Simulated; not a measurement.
# H2Se, a composed functional: a self-consistent calculation at fixed positions

Program: an electronic-structure code (development build), plane waves with its own PAW datasets. The cell matches entry 1539482 of the Crystallography Open Database, at 1.035 times its volume per atom.

## Input

Lengths are in Å, energies in eV and positions fractional. Keys for the starting density, mixing and convergence are left out.

```yaml
crystal:
  lattice:
    - [0.0, 3.02127013, 3.02127013]
    - [3.02127013, 0.0, 3.02127013]
    - [3.02127013, 3.02127013, 0.0]
  atoms:
    - { symbol: H, position: [0.25, 0.25, 0.25] }
    - { symbol: H, position: [0.75, 0.75, 0.75] }
    - { symbol: Se, position: [0.0, 0.0, 0.0] }
kpoints:
  mp_grid: { grid: [5, 5, 5], shift: [0.0, 0.0, 0.0] }
magnetization:
  spin_polarized: false
scf:
  occupations: { method: fermi_dirac, width: 0.0222 }
  lower_state_search: "off"
hamiltonian:
  pseudopotentials: { kind: paw }
  xc: { exchange: r2scan, correlation: pbe }
basis:
  ecutwfc: 500
```

## Result

- Free energy: -5504.6508 eV per cell, -1834.8836 eV per atom (its zero depends on the PAW datasets)
- Energy extrapolated to zero smearing: -5504.6485 eV per cell
- Valence electrons: 18
- k-points at the start of the run: 10
- Spin: not polarised

Electrons near each atom are the smooth valence density's integral over a sphere (radii in Å: H 0.66, Se 1.40). The spheres may overlap, only waves up to 11 Å⁻¹ are summed, and the values aren't ionic charges.

| Atom | Electrons |
|---|---|
| H 1 | 0.38 |
| H 2 | 0.38 |
| Se 3 | 14.52 |

Long-wave Fourier components of the smooth valence density, as its integral over the cell times exp(-iG·r), in electrons:

| h k l | d, Å | Re | Im |
|---|---|---|---|
| 0 0 1 | 3.489 | 11.7 | 0.00 |
| 0 1 0 | 3.489 | 11.7 | 0.00 |
| 1 0 0 | 3.489 | 11.7 | 0.00 |
| 1 1 1 | 3.489 | 11.7 | 0.00 |
| 0 1 1 | 3.021 | 9.74 | 0.00 |
| 1 0 1 | 3.021 | 9.74 | 0.00 |
| 1 1 0 | 3.021 | 9.74 | 0.00 |
| 0 1 -1 | 2.136 | 8.88 | 0.00 |
| 1 0 -1 | 2.136 | 8.88 | 0.00 |
| 1 1 2 | 2.136 | 8.88 | 0.00 |
| 1 -1 0 | 2.136 | 8.88 | 0.00 |
| 1 2 1 | 2.136 | 8.88 | 0.00 |
| 2 1 1 | 2.136 | 8.88 | 0.00 |
| 0 1 2 | 1.822 | 7.05 | 0.00 |

This state isn't known to be the ground state.
